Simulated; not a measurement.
# GeNbPd, a composed functional: a self-consistent calculation at fixed positions

Program: an electronic-structure code (development build), plane waves with its own PAW datasets. The cell is a known structure type with other elements put in, then strained and with its atoms displaced. It was generated, and needn't be a real material.

## Input

Lengths are in Å, energies in eV and positions fractional. Keys for the starting density, mixing and convergence are left out.

```yaml
crystal:
  lattice:
    - [-0.021181, 2.977254, 2.945613]
    - [2.838143, 0.018454, 2.905979]
    - [2.894576, 2.994053, -0.03798]
  atoms:
    - { symbol: Ge, position: [0.23237, 0.208099, 0.269726] }
    - { symbol: Nb, position: [0.022752, 0.954428, 0.979479] }
    - { symbol: Pd, position: [0.558095, 0.492612, 0.505435] }
kpoints:
  mp_grid: { grid: [5, 5, 5], shift: [0.0, 0.0, 0.5] }
magnetization:
  spin_polarized: false
scf:
  occupations: { method: fermi_dirac, width: 0.0775 }
  lower_state_search: "off"
hamiltonian:
  pseudopotentials: { kind: paw }
  xc: { exchange: b88, correlation: lyp }
basis:
  ecutwfc: 420
```

## Result

- Free energy: -15857.1985 eV per cell, -5285.7328 eV per atom (its zero depends on the PAW datasets)
- Energy extrapolated to zero smearing: -15857.1664 eV per cell
- Valence electrons: 45
- k-points at the start of the run: 63
- Spin: not polarised

Electrons near each atom are the smooth valence density's integral over a sphere (radii in Å: Ge 1.40, Nb 1.40, Pd 1.40). The spheres may overlap, only waves up to 11 Å⁻¹ are summed, and the values aren't ionic charges.

| Atom | Electrons |
|---|---|
| Ge 1 | 13.86 |
| Nb 2 | 11.53 |
| Pd 3 | 17.64 |

Long-wave Fourier components of the smooth valence density, as its integral over the cell times exp(-iG·r), in electrons:

| h k l | d, Å | Re | Im |
|---|---|---|---|
| 0 0 1 | 3.429 | -6.43 | -8.92 |
| 1 0 0 | 3.403 | -3.13 | -6.86 |
| 1 1 1 | 3.369 | -7.08 | 16.5 |
| 0 1 0 | 3.341 | -2.66 | -8.37 |
| 1 0 1 | 2.976 | 7.69 | -4.49 |
| 1 1 0 | 2.944 | 8.50 | -6.20 |
| 0 1 1 | 2.876 | 7.74 | 1.44 |
| 2 1 1 | 2.094 | 17.1 | -1.99 |
| 0 1 -1 | 2.092 | 18.9 | 4.12 |
| 1 0 -1 | 2.085 | 18.7 | -1.88 |
| 1 1 2 | 2.081 | 18.4 | -0.43 |
| 1 -1 0 | 2.056 | 18.1 | -5.85 |
| 1 2 1 | 2.030 | 16.9 | 3.38 |
| 1 0 2 | 1.797 | -1.77 | 9.41 |

This state isn't known to be the ground state.
